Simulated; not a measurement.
# PdPtF6, r2SCAN: a self-consistent calculation at fixed positions

Program: an electronic-structure code (development build), plane waves with its own PAW datasets. The cell matches entry 1538920 of the Crystallography Open Database, at 1.007 times its volume per atom.

## Input

Lengths are in Å, energies in eV and positions fractional. Keys for the starting density, mixing and convergence are left out.

```yaml
crystal:
  lattice:
    - [2.5245712, 1.45756654, 4.7825541]
    - [-2.5245712, 1.45756654, 4.7825541]
    - [0.0, -2.91512307, 4.7825541]
  atoms:
    - { symbol: Pd, position: [0.0, 0.0, 0.0] }
    - { symbol: Pt, position: [0.5, 0.5, 0.5] }
    - { symbol: F, position: [0.2743, 0.8908, 0.571] }
    - { symbol: F, position: [0.571, 0.2743, 0.8908] }
    - { symbol: F, position: [0.8908, 0.571, 0.2743] }
    - { symbol: F, position: [0.7257, 0.1092, 0.429] }
    - { symbol: F, position: [0.429, 0.7257, 0.1092] }
    - { symbol: F, position: [0.1092, 0.429, 0.7257] }
kpoints:
  mp_grid: { grid: [4, 4, 4], shift: [0.0, 0.0, 0.0] }
magnetization:
  spin_polarized: true
scf:
  occupations: { method: fermi_dirac, width: 0.0315 }
hamiltonian:
  pseudopotentials: { kind: paw }
  xc: r2scan
basis:
  ecutwfc: 500
```

## Result

- Free energy: -24375.8165 eV per cell, -3046.9771 eV per atom (its zero depends on the PAW datasets)
- Energy extrapolated to zero smearing: -24375.8165 eV per cell
- Valence electrons: 78
- k-points at the start of the run: 14
- Spin: collinear
- Total spin moment of the cell: about 2.0 μB

Electrons near each atom are the smooth valence density's integral over a sphere (radii in Å: Pd 1.40, Pt 1.40, F 0.96). The spheres may overlap, only waves up to 11 Å⁻¹ are summed, and the values aren't ionic charges. The spin moments are the program's own, from other spheres that don't overlap.

| Atom | Electrons | Spin moment, μB |
|---|---|---|
| Pd 1 | 16.80 | 1.40 |
| Pt 2 | 17.69 | 0.06 |
| F 3 | 6.74 | 0.06 |
| F 4 | 6.74 | 0.06 |
| F 5 | 6.74 | 0.06 |
| F 6 | 6.74 | 0.06 |
| F 7 | 6.74 | 0.06 |
| F 8 | 6.74 | 0.06 |

Long-wave Fourier components of the smooth valence density, as its integral over the cell times exp(-iG·r), in electrons:

| h k l | d, Å | Re | Im |
|---|---|---|---|
| 1 1 1 | 4.783 | -2.81 | 0.00 |
| 0 0 1 | 4.183 | -2.82 | 0.00 |
| 0 1 0 | 4.183 | -2.82 | 0.00 |
| 1 0 0 | 4.183 | -2.82 | 0.00 |
| 1 1 0 | 3.734 | 26.7 | 0.00 |
| 0 1 1 | 3.734 | 26.7 | 0.00 |
| 1 0 1 | 3.734 | 26.7 | 0.00 |
| 1 1 2 | 2.773 | 20.1 | 0.00 |
| 1 2 1 | 2.773 | 20.1 | 0.00 |
| 2 1 1 | 2.773 | 20.1 | 0.00 |
| 0 1 -1 | 2.525 | 4.59 | 0.00 |
| 1 0 -1 | 2.525 | 4.59 | 0.00 |
| 1 -1 0 | 2.525 | 4.59 | 0.00 |
| 2 2 1 | 2.399 | 3.53 | 0.00 |

This state isn't known to be the ground state.
